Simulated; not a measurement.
# Sr2Se2Bi2, a composed functional: a self-consistent calculation at fixed positions

Program: an electronic-structure code (development build), plane waves with its own PAW datasets. The cell is a known structure type with other elements put in, at an estimated volume, with no exact symmetry. It was generated, and needn't be a real material.

## Input

Lengths are in Å, energies in eV and positions fractional. Keys for the starting density, mixing and convergence are left out.

```yaml
crystal:
  lattice:
    - [2.50089118, 4.23712722, -0.027221]
    - [-2.48200668, 4.2262248, -0.03637694]
    - [0.01656737, -0.06644522, 8.9417276]
  atoms:
    - { symbol: Sr, position: [0.342799, 0.262949, 0.247648] }
    - { symbol: Sr, position: [0.714397, 0.670608, 0.762062] }
    - { symbol: Se, position: [0.974625, 0.009562, 0.99705] }
    - { symbol: Se, position: [0.970493, 0.026051, 0.486009] }
    - { symbol: Bi, position: [0.359234, 0.35841, 0.734076] }
    - { symbol: Bi, position: [0.632687, 0.619599, 0.248788] }
kpoints:
  mp_grid: { grid: [4, 4, 2], shift: [0.5, 0.5, 0.5] }
magnetization:
  spin_polarized: false
scf:
  occupations: { method: fermi_dirac, width: 0.0101 }
  lower_state_search: "off"
hamiltonian:
  pseudopotentials: { kind: paw }
  xc: { exchange: r2scan, correlation: pbe }
basis:
  ecutwfc: 500
```

## Result

- Free energy: -42883.1527 eV per cell, -7147.1921 eV per atom (its zero depends on the PAW datasets)
- Energy extrapolated to zero smearing: -42883.1510 eV per cell
- Valence electrons: 82
- k-points at the start of the run: 16
- Spin: not polarised

Electrons near each atom are the smooth valence density's integral over a sphere (radii in Å: Sr 1.40, Se 1.40, Bi 1.40). The spheres may overlap, only waves up to 11 Å⁻¹ are summed, and the values aren't ionic charges.

| Atom | Electrons |
|---|---|
| Sr 1 | 8.20 |
| Sr 2 | 8.19 |
| Se 3 | 14.82 |
| Se 4 | 14.77 |
| Bi 5 | 12.99 |
| Bi 6 | 12.98 |

Long-wave Fourier components of the smooth valence density, as its integral over the cell times exp(-iG·r), in electrons:

| h k l | d, Å | Re | Im |
|---|---|---|---|
| 0 0 1 | 8.941 | -0.40 | -1.13 |
| 0 0 2 | 4.471 | -8.70 | 1.28 |
| 1 0 0 | 4.302 | 6.96 | 5.00 |
| 0 1 0 | 4.285 | 7.95 | -4.65 |
| 1 1 0 | 4.231 | 14.0 | 1.11 |
| 1 0 -1 | 3.883 | -3.97 | -0.63 |
| 0 1 -1 | 3.881 | -2.69 | 4.58 |
| 1 0 1 | 3.870 | 5.10 | 2.42 |
| 0 1 1 | 3.848 | 3.84 | 0.24 |
| 1 1 -1 | 3.847 | 11.8 | 2.18 |
| 1 1 1 | 3.803 | -12.1 | -2.77 |
| 0 1 -2 | 3.110 | 37.3 | -4.38 |
| 1 0 -2 | 3.107 | 38.5 | 0.00 |
| 1 1 -2 | 3.096 | 29.0 | -0.39 |

This state isn't known to be the ground state.
